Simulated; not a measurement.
# Cd2O2CaC2, r2SCAN: a self-consistent calculation at fixed positions

Program: an electronic-structure code (development build), plane waves with its own PAW datasets. The cell is a known structure type with other elements put in, at an estimated volume. It was generated, and needn't be a real material.

## Input

Lengths are in Å, energies in eV and positions fractional. Keys for the starting density, mixing and convergence are left out.

```yaml
crystal:
  lattice:
    - [2.61756, 4.533745, 0.0]
    - [-2.61756, 4.533745, 0.0]
    - [0.0, 0.0, 7.751616]
  atoms:
    - { symbol: Cd, position: [0.6667, 0.6666, 0.7] }
    - { symbol: Cd, position: [0.3333, 0.3334, 0.3] }
    - { symbol: O, position: [0.6667, 0.6666, 0.45] }
    - { symbol: O, position: [0.3333, 0.3334, 0.55] }
    - { symbol: Ca, position: [0.0, 0.0, 0.0] }
    - { symbol: C, position: [0.6667, 0.6666, 0.25] }
    - { symbol: C, position: [0.3333, 0.3334, 0.75] }
kpoints:
  mp_grid: { grid: [4, 4, 3], shift: [0.0, 0.0, 0.5] }
magnetization:
  spin_polarized: false
scf:
  occupations: { method: gaussian, width: 0.1944 }
  lower_state_search: "off"
hamiltonian:
  pseudopotentials: { kind: paw }
  xc: r2scan
basis:
  ecutwfc: 500
```

## Result

- Free energy: -19987.2252 eV per cell, -2855.3179 eV per atom (its zero depends on the PAW datasets)
- Energy extrapolated to zero smearing: -19987.1803 eV per cell
- Valence electrons: 70
- k-points at the start of the run: 17
- Spin: not polarised

Electrons near each atom are the smooth valence density's integral over a sphere (radii in Å: Cd 1.40, O 0.95, Ca 1.40, C 1.06). The spheres may overlap, only waves up to 11 Å⁻¹ are summed, and the values aren't ionic charges.

| Atom | Electrons |
|---|---|
| Cd 1 | 18.76 |
| Cd 2 | 18.76 |
| O 3 | 5.67 |
| O 4 | 5.67 |
| Ca 5 | 8.13 |
| C 6 | 3.30 |
| C 7 | 3.30 |

Long-wave Fourier components of the smooth valence density, as its integral over the cell times exp(-iG·r), in electrons:

| h k l | d, Å | Re | Im |
|---|---|---|---|
| 0 0 1 | 7.752 | -13.7 | 0.00 |
| 0 1 0 | 4.534 | -17.9 | 0.00 |
| 1 1 0 | 4.534 | -17.8 | 0.00 |
| 1 0 0 | 4.534 | -17.8 | 0.00 |
| 0 1 1 | 3.913 | -2.06 | 0.00 |
| 0 1 -1 | 3.913 | 34.2 | 0.00 |
| 1 1 1 | 3.913 | 34.1 | 0.00 |
| 1 1 -1 | 3.913 | -2.08 | 0.00 |
| 1 0 1 | 3.913 | -2.08 | 0.00 |
| 1 0 -1 | 3.913 | 34.1 | 0.00 |
| 0 0 2 | 3.876 | -15.9 | 0.00 |
| 0 1 2 | 2.946 | 23.9 | 0.00 |
| 0 1 -2 | 2.946 | 5.70 | 0.00 |
| 1 0 2 | 2.946 | 23.9 | 0.00 |

This state isn't known to be the ground state.
